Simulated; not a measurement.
# O3PbTi, r2SCAN +U: a self-consistent calculation at fixed positions

Program: an electronic-structure code (development build), plane waves with its own PAW datasets. The cell is strained, with displaced atoms. It was generated, and needn't be a real material.

## Input

Lengths are in Å, energies in eV and positions fractional. Keys for the starting density, mixing and convergence are left out.

```yaml
crystal:
  lattice:
    - [3.88253243, 0.02345382, 0.00686017]
    - [0.02345382, 3.898965, -0.02103278]
    - [0.00726592, -0.02227679, 4.16602878]
  atoms:
    - { symbol: O, position: [0.51029407, 0.02243561, 0.60139399] }
    - { symbol: O, position: [0.99011446, 0.4881134, 0.60478948] }
    - { symbol: O, position: [0.48924623, 0.50859082, 0.12903734] }
    - { symbol: Pb, position: [0.01519216, 0.00230142, 0.0085649] }
    - { symbol: Ti, position: [0.51948354, 0.48645408, 0.5388749] }
kpoints:
  mp_grid: { grid: [5, 5, 4], shift: [0.5, 0.5, 0.0] }
magnetization:
  spin_polarized: true
scf:
  occupations: { method: gaussian, width: 0.0309 }
hamiltonian:
  pseudopotentials: { kind: paw }
  xc: r2scan
  hubbard:
    projectors: all-electron-ortho-atomic
    sites: [{ species: Ti, l: d, u_eff: 2.74 }]
basis:
  ecutwfc: 500
```

## Result

- Free energy: -16133.2646 eV per cell, -3226.6529 eV per atom (its zero depends on the PAW datasets)
- Energy extrapolated to zero smearing: -16133.2646 eV per cell
- Valence electrons: 44
- k-points at the start of the run: 51
- Spin: collinear, with every site's spin moment under 0.01 μB

Electrons near each atom are the smooth valence density's integral over a sphere (radii in Å: O 0.95, Pb 1.40, Ti 1.40). The spheres may overlap, only waves up to 11 Å⁻¹ are summed, and the values aren't ionic charges.

| Atom | Electrons |
|---|---|
| O 1 | 5.78 |
| O 2 | 5.78 |
| O 3 | 5.78 |
| Pb 4 | 11.80 |
| Ti 5 | 12.38 |

Eigenvalues of the Hubbard occupation matrices (spin up; spin down):

- Ti 5 3d: 0.15 0.19 0.19 0.28 0.29; 0.15 0.19 0.19 0.28 0.29

Long-wave Fourier components of the smooth valence density, as the integral over the cell of the density times exp(-iG·r), in electrons:

| h k l | d, Å | Re | Im |
|---|---|---|---|
| 0 0 1 | 4.166 | -3.65 | 4.07 |
| 0 1 0 | 3.899 | -4.32 | -1.71 |
| 1 0 0 | 3.882 | -4.28 | 0.48 |
| 0 1 -1 | 2.862 | 9.77 | 0.34 |
| 1 0 1 | 2.845 | 9.83 | -0.90 |
| 1 0 -1 | 2.835 | 11.4 | -3.35 |
| 0 1 1 | 2.831 | 11.5 | 2.44 |
| 1 1 0 | 2.768 | 9.28 | -0.64 |
| 1 -1 0 | 2.735 | 8.90 | -1.71 |
| 1 1 -1 | 2.311 | 8.28 | 5.43 |
| 1 1 1 | 2.300 | 8.05 | -6.52 |
| 1 -1 1 | 2.297 | 9.05 | -4.83 |
| 1 -1 -1 | 2.276 | 7.45 | 7.14 |
| 0 0 2 | 2.083 | 10.6 | -12.4 |

This state isn't known to be the ground state.
